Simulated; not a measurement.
# Co4Eu2Ga5B, a composed functional: a self-consistent calculation at fixed positions

Program: an electronic-structure code (development build), plane waves with its own PAW datasets. The cell is a crystal's, with a point defect. It was generated, and needn't be a real material.

## Input

Lengths are in Å, energies in eV and positions fractional. Keys for the starting density, mixing and convergence are left out.

```yaml
crystal:
  lattice:
    - [5.168697, 3.996533, -0.010829]
    - [5.150061, -3.971997, 0.03443]
    - [-0.012099, 0.030547, -5.14554]
  atoms:
    - { symbol: Co, position: [0.223082, 0.224195, 0.026154] }
    - { symbol: Co, position: [0.776269, 0.772168, 0.480124] }
    - { symbol: Co, position: [0.79772, 0.781013, 0.001048] }
    - { symbol: Co, position: [0.193188, 0.18929, 0.484459] }
    - { symbol: Eu, position: [0.345684, 0.679599, 0.748137] }
    - { symbol: Eu, position: [0.690503, 0.335008, 0.245492] }
    - { symbol: Ga, position: [0.545359, 0.081, 0.700962] }
    - { symbol: Ga, position: [0.422224, 0.918875, 0.218132] }
    - { symbol: B, position: [0.055873, 0.543163, 0.239549] }
    - { symbol: Ga, position: [0.95505, 0.459957, 0.76787] }
    - { symbol: Ga, position: [0.945294, 0.044592, 0.72483] }
    - { symbol: Ga, position: [0.054572, 0.927749, 0.268409] }
kpoints:
  mp_grid: { grid: [3, 3, 4], shift: [0.5, 0.0, 0.5] }
magnetization:
  spin_polarized: false
scf:
  occupations: { method: fermi_dirac, width: 0.074 }
  lower_state_search: "off"
hamiltonian:
  pseudopotentials: { kind: paw }
  xc: { exchange: pbe, correlation: lda }
basis:
  ecutwfc: 420
```

## Result

- Free energy: -57534.2679 eV per cell, -4794.5223 eV per atom (its zero depends on the PAW datasets)
- Energy extrapolated to zero smearing: -57533.9486 eV per cell
- Valence electrons: 170
- k-points at the start of the run: 18
- Spin: not polarised

Electrons near each atom are the smooth valence density's integral over a sphere (radii in Å: Co 1.39, Eu 1.40, Ga 1.40, B 1.15). The spheres may overlap, only waves up to 11 Å⁻¹ are summed, and the values aren't ionic charges.

| Atom | Electrons |
|---|---|
| Co 1 | 16.71 |
| Co 2 | 16.75 |
| Co 3 | 16.75 |
| Co 4 | 16.85 |
| Eu 5 | 14.76 |
| Eu 6 | 14.75 |
| Ga 7 | 12.18 |
| Ga 8 | 12.35 |
| B 9 | 2.40 |
| Ga 10 | 12.22 |
| Ga 11 | 12.29 |
| Ga 12 | 12.37 |

Long-wave Fourier components of the smooth valence density, as its integral over the cell times exp(-iG·r), in electrons:

| h k l | d, Å | Re | Im |
|---|---|---|---|
| 1 0 0 | 6.321 | 16.1 | 2.05 |
| 0 1 0 | 6.292 | 28.8 | 1.19 |
| 1 1 0 | 5.159 | -30.3 | -11.6 |
| 0 0 1 | 5.145 | -2.63 | 2.56 |
| 0 1 -1 | 4.007 | -4.74 | 9.09 |
| 1 0 1 | 4.003 | 0.07 | 1.71 |
| 1 -1 0 | 3.984 | 26.5 | -4.82 |
| 1 0 -1 | 3.978 | -2.04 | -6.17 |
| 0 1 1 | 3.960 | -9.63 | -6.87 |
| 1 1 -1 | 3.652 | 5.26 | 6.38 |
| 1 1 1 | 3.635 | -13.9 | -0.97 |
| 1 -1 1 | 3.168 | -28.5 | -10.7 |
| 2 1 0 | 3.163 | -26.2 | -3.77 |
| 2 0 0 | 3.161 | -19.6 | 8.09 |

This state isn't known to be the ground state.
